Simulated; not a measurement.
# GePd2Se4Cd, a composed functional: a self-consistent calculation at fixed positions

Program: an electronic-structure code (development build), plane waves with its own PAW datasets. The cell is a known structure type with other elements put in, at an estimated volume. It was generated, and needn't be a real material.

## Input

Lengths are in Å, energies in eV and positions fractional. Keys for the starting density, mixing and convergence are left out.

```yaml
crystal:
  lattice:
    - [0.0, 5.786519, 0.0]
    - [5.786519, 0.0, 0.0]
    - [2.89326, 2.89326, -5.563492]
  atoms:
    - { symbol: Ge, position: [0.5, 0.5, 0.0] }
    - { symbol: Pd, position: [0.25, 0.75, 0.5] }
    - { symbol: Pd, position: [0.75, 0.25, 0.5] }
    - { symbol: Se, position: [0.4042, 0.4042, 0.7326] }
    - { symbol: Se, position: [0.5958, 0.1368, 0.2674] }
    - { symbol: Se, position: [0.8632, 0.8632, 0.7326] }
    - { symbol: Se, position: [0.1368, 0.5958, 0.2674] }
    - { symbol: Cd, position: [0.0, 0.0, 0.0] }
kpoints:
  mp_grid: { grid: [4, 4, 3], shift: [0.0, 0.0, 0.5] }
magnetization:
  spin_polarized: false
scf:
  occupations: { method: methfessel_paxton, width: 0.0444 }
  lower_state_search: "off"
hamiltonian:
  pseudopotentials: { kind: paw }
  xc: { exchange: { b88: 0.24, rpbe: 0.76 }, correlation: lyp }
total_charge: 1
basis:
  ecutwfc: 420
```

## Result

- Free energy: -48440.6562 eV per cell, -6055.0820 eV per atom (its zero depends on the PAW datasets)
- Energy extrapolated to zero smearing: -48440.6563 eV per cell
- Valence electrons: 133
- k-points at the start of the run: 17
- Spin: not polarised

Electrons near each atom are the smooth valence density's integral over a sphere (radii in Å: Ge 1.40, Pd 1.40, Se 1.40, Cd 1.40). The spheres may overlap, only waves up to 11 Å⁻¹ are summed, and the values aren't ionic charges.

| Atom | Electrons |
|---|---|
| Ge 1 | 13.02 |
| Pd 2 | 17.37 |
| Pd 3 | 17.37 |
| Se 4 | 15.14 |
| Se 5 | 15.14 |
| Se 6 | 15.14 |
| Se 7 | 15.14 |
| Cd 8 | 18.68 |

Long-wave Fourier components of the smooth valence density, as its integral over the cell times exp(-iG·r), in electrons:

| h k l | d, Å | Re | Im |
|---|---|---|---|
| 0 0 1 | 5.564 | -7.79 | 0.00 |
| 0 1 0 | 5.134 | 0.46 | 0.00 |
| 0 1 1 | 5.134 | 0.46 | 0.00 |
| 1 0 0 | 5.134 | 0.46 | 0.00 |
| 1 0 1 | 5.134 | 0.46 | 0.00 |
| 1 1 1 | 4.092 | -0.42 | 0.00 |
| 1 -1 0 | 4.092 | -0.42 | 0.00 |
| 1 1 2 | 3.296 | 49.1 | -44.9 |
| 1 -1 1 | 3.296 | 49.1 | 44.9 |
| 1 -1 -1 | 3.296 | 49.1 | -44.9 |
| 1 1 0 | 3.296 | 49.1 | 44.9 |
| 0 1 2 | 3.123 | 8.69 | -0.01 |
| 0 1 -1 | 3.123 | 8.70 | 0.00 |
| 1 0 2 | 3.123 | 8.69 | -0.01 |

This state isn't known to be the ground state.
